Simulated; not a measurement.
# Ag2Te4Ga2, PBE: a self-consistent calculation at fixed positions

Program: an electronic-structure code (development build), plane waves with its own PAW datasets. The cell is disordered. It was generated, and needn't be a real material.

## Input

Lengths are in Å, energies in eV and positions fractional. Keys for the starting density, mixing and convergence are left out.

```yaml
crystal:
  lattice:
    - [6.231236, -1.755799, 0.408927]
    - [-0.364539, 5.992577, -0.161944]
    - [0.897594, 1.209697, 6.758987]
  atoms:
    - { symbol: Ag, position: [0.695335, 0.688056, 0.452997] }
    - { symbol: Ag, position: [0.966911, 0.087443, 0.679773] }
    - { symbol: Te, position: [0.26433, 0.052288, 0.176592] }
    - { symbol: Te, position: [0.091263, 0.476392, 0.264712] }
    - { symbol: Te, position: [0.245643, 0.576957, 0.790535] }
    - { symbol: Te, position: [0.480015, 0.115249, 0.564835] }
    - { symbol: Ga, position: [0.738876, 0.387841, 0.958283] }
    - { symbol: Ga, position: [0.582645, 0.793022, 0.039846] }
kpoints:
  mp_grid: { grid: [3, 3, 3], shift: [0.5, 0.0, 0.5] }
magnetization:
  spin_polarized: false
scf:
  occupations: { method: fermi_dirac }
  lower_state_search: "off"
hamiltonian:
  pseudopotentials: { kind: paw }
  xc: pbe
basis:
  ecutwfc: 420
```

## Result

- Free energy: -50664.8442 eV per cell, -6333.1055 eV per atom (its zero depends on the PAW datasets)
- Energy extrapolated to zero smearing: -50664.7644 eV per cell
- Valence electrons: 128
- k-points at the start of the run: 14
- Spin: not polarised

Electrons near each atom are the smooth valence density's integral over a sphere (radii in Å: Ag 1.40, Te 1.40, Ga 1.40). The spheres may overlap, only waves up to 11 Å⁻¹ are summed, and the values aren't ionic charges.

| Atom | Electrons |
|---|---|
| Ag 1 | 17.81 |
| Ag 2 | 17.82 |
| Te 3 | 13.92 |
| Te 4 | 13.91 |
| Te 5 | 13.94 |
| Te 6 | 13.89 |
| Ga 7 | 11.59 |
| Ga 8 | 11.63 |

Long-wave Fourier components of the smooth valence density, as the integral over the cell of the density times exp(-iG·r), in electrons:

| h k l | d, Å | Re | Im |
|---|---|---|---|
| 0 0 1 | 6.721 | -5.56 | 3.38 |
| 1 0 0 | 6.002 | -2.94 | 0.33 |
| 0 1 0 | 5.556 | -0.15 | 1.39 |
| 1 -1 0 | 5.078 | 2.72 | 9.81 |
| 1 0 1 | 4.995 | -6.68 | -3.13 |
| 0 1 1 | 4.774 | -1.81 | 6.18 |
| 1 0 -1 | 4.092 | 3.33 | -9.84 |
| 1 -1 -1 | 4.080 | -1.08 | 1.76 |
| 1 -1 1 | 4.024 | -28.3 | 3.67 |
| 0 1 -1 | 3.917 | -17.4 | -5.35 |
| 1 1 0 | 3.502 | -15.3 | -17.6 |
| 1 1 1 | 3.467 | -1.90 | 22.4 |
| 0 0 2 | 3.360 | 1.12 | -11.4 |
| 1 0 2 | 3.216 | -44.4 | 40.3 |

This state isn't known to be the ground state.
